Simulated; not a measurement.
# Si8Ba4, a composed functional: a self-consistent calculation at fixed positions

Program: an electronic-structure code (development build), plane waves with its own PAW datasets. The cell is strained, with displaced atoms. It was generated, and needn't be a real material.

## Input

Lengths are in Å, energies in eV and positions fractional. Keys for the starting density, mixing and convergence are left out.

```yaml
crystal:
  lattice:
    - [6.577047, 3.894665, -0.045291]
    - [-4.370141, 7.764116, 0.096845]
    - [-0.051553, 0.031754, 4.808497]
  atoms:
    - { symbol: Si, position: [0.160702, 0.216263, 0.459341] }
    - { symbol: Si, position: [0.182899, 0.761801, 0.513361] }
    - { symbol: Si, position: [0.630616, 0.977353, 0.498429] }
    - { symbol: Si, position: [0.637926, 0.545345, 0.513705] }
    - { symbol: Si, position: [0.337811, 0.515492, 0.547573] }
    - { symbol: Si, position: [0.317297, 0.957593, 0.509003] }
    - { symbol: Si, position: [0.845633, 0.265824, 0.446409] }
    - { symbol: Si, position: [0.845731, 0.768403, 0.52611] }
    - { symbol: Ba, position: [0.992005, 0.973753, 0.917022] }
    - { symbol: Ba, position: [0.048793, 0.465684, 0.012017] }
    - { symbol: Ba, position: [0.490248, 0.74504, 0.976587] }
    - { symbol: Ba, position: [0.491688, 0.24778, 0.01411] }
kpoints:
  mp_grid: { grid: [3, 2, 4], shift: [0.5, 0.5, 0.0] }
magnetization:
  spin_polarized: false
scf:
  occupations: { method: fermi_dirac }
  lower_state_search: "off"
hamiltonian:
  pseudopotentials: { kind: paw }
  xc: { exchange: r2scan, correlation: pbesol }
basis:
  ecutwfc: 500
```

## Result

- Free energy: -29030.4079 eV per cell, -2419.2007 eV per atom (its zero depends on the PAW datasets)
- Energy extrapolated to zero smearing: -29030.3102 eV per cell
- Valence electrons: 72
- k-points at the start of the run: 12
- Spin: not polarised

Electrons near each atom are the smooth valence density's integral over a sphere (radii in Å: Si 1.40, Ba 1.40). The spheres may overlap, only waves up to 11 Å⁻¹ are summed, and the values aren't ionic charges.

| Atom | Electrons |
|---|---|
| Si 1 | 3.21 |
| Si 2 | 3.62 |
| Si 3 | 3.21 |
| Si 4 | 3.20 |
| Si 5 | 3.34 |
| Si 6 | 3.63 |
| Si 7 | 3.05 |
| Si 8 | 3.24 |
| Ba 9 | 7.45 |
| Ba 10 | 7.40 |
| Ba 11 | 7.47 |
| Ba 12 | 7.36 |

Long-wave Fourier components of the smooth valence density, as its integral over the cell times exp(-iG·r), in electrons:

| h k l | d, Å | Re | Im |
|---|---|---|---|
| 0 1 0 | 8.906 | 1.01 | 2.40 |
| 1 0 0 | 7.641 | -1.02 | -4.25 |
| 1 1 0 | 5.864 | 1.05 | -0.33 |
| 1 -1 0 | 5.737 | 1.41 | 3.71 |
| 0 0 1 | 4.807 | 4.76 | 3.28 |
| 0 2 0 | 4.453 | -1.36 | 4.36 |
| 0 1 1 | 4.270 | -5.42 | 0.15 |
| 0 1 -1 | 4.192 | 2.34 | -4.60 |
| 1 0 -1 | 4.092 | -0.68 | -2.19 |
| 1 0 1 | 4.047 | -0.13 | 0.01 |
| 1 2 0 | 3.885 | 11.6 | 3.41 |
| 2 0 0 | 3.821 | 12.6 | -1.47 |
| 1 -2 0 | 3.811 | 10.5 | -5.18 |
| 1 -1 -1 | 3.728 | 0.14 | -1.68 |

This state isn't known to be the ground state.
